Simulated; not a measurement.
# Br3I3Rb2Pd, r2SCAN +U: a self-consistent calculation at fixed positions

Program: an electronic-structure code (development build), plane waves with its own PAW datasets. The cell is a crystal's, with a point defect. It was generated, and needn't be a real material.

## Input

Lengths are in Å, energies in eV and positions fractional. Keys for the starting density, mixing and convergence are left out.

```yaml
crystal:
  lattice:
    - [-4.312393, 4.283985, 4.556042]
    - [4.254976, -4.327438, 4.543027]
    - [4.252464, 4.267509, -4.596543]
  atoms:
    - { symbol: Br, position: [0.192784, 0.203582, 0.415791] }
    - { symbol: Br, position: [0.19727, 0.799243, 0.003524] }
    - { symbol: I, position: [0.809033, 0.813966, 0.607956] }
    - { symbol: Br, position: [0.799408, 0.21252, 0.003766] }
    - { symbol: Rb, position: [0.247675, 0.750171, 0.501494] }
    - { symbol: Rb, position: [0.757043, 0.246225, 0.501295] }
    - { symbol: I, position: [0.349214, 0.345181, 0.008565] }
    - { symbol: I, position: [0.66155, 0.661112, 0.027379] }
    - { symbol: Pd, position: [0.984951, 0.99277, 0.985249] }
kpoints:
  mp_grid: { grid: [3, 3, 3], shift: [0.5, 0.5, 0.0] }
magnetization:
  spin_polarized: false
scf:
  occupations: { method: gaussian, width: 0.1225 }
  lower_state_search: "off"
hamiltonian:
  pseudopotentials: { kind: paw }
  xc: r2scan
  hubbard:
    projectors: all-electron-ortho-atomic
    sites: [{ species: Pd, l: d, u_eff: 3.1 }]
basis:
  ecutwfc: 500
```

## Result

- Free energy: -44511.6456 eV per cell, -4945.7384 eV per atom (its zero depends on the PAW datasets)
- Energy extrapolated to zero smearing: -44511.6456 eV per cell
- Valence electrons: 108
- k-points at the start of the run: 14
- Spin: not polarised

Electrons near each atom are the smooth valence density's integral over a sphere (radii in Å: Br 1.40, I 1.40, Rb 1.40, Pd 1.40). The spheres may overlap, only waves up to 11 Å⁻¹ are summed, and the values aren't ionic charges.

| Atom | Electrons |
|---|---|
| Br 1 | 6.08 |
| Br 2 | 6.10 |
| I 3 | 15.32 |
| Br 4 | 6.11 |
| Rb 5 | 7.43 |
| Rb 6 | 7.43 |
| I 7 | 15.01 |
| I 8 | 15.01 |
| Pd 9 | 17.58 |

Eigenvalues of the Hubbard occupation matrices (for one spin):

- Pd 9 4d: 0.67 0.93 0.99 0.99 1.00

Long-wave Fourier components of the smooth valence density, as its integral over the cell times exp(-iG·r), in electrons:

| h k l | d, Å | Re | Im |
|---|---|---|---|
| 0 1 -1 | 6.261 | 6.89 | -11.1 |
| 1 0 -1 | 6.253 | 6.92 | -9.68 |
| 1 0 0 | 6.201 | 11.0 | 10.5 |
| 0 1 0 | 6.175 | 10.6 | 9.00 |
| 1 -1 0 | 6.074 | 42.1 | 1.15 |
| 0 0 1 | 5.988 | 25.7 | 4.40 |
| 1 1 -1 | 4.549 | 21.0 | -0.60 |
| 1 -1 1 | 4.275 | 29.2 | 3.39 |
| 1 -1 -1 | 4.253 | 29.6 | -5.19 |
| 1 1 -2 | 3.650 | 11.3 | -6.42 |
| 2 0 -1 | 3.645 | 25.0 | 0.43 |
| 0 2 -1 | 3.637 | 24.1 | -1.22 |
| 1 1 0 | 3.595 | 10.2 | 7.93 |
| 1 -2 1 | 3.543 | -1.63 | 9.89 |

This state isn't known to be the ground state.
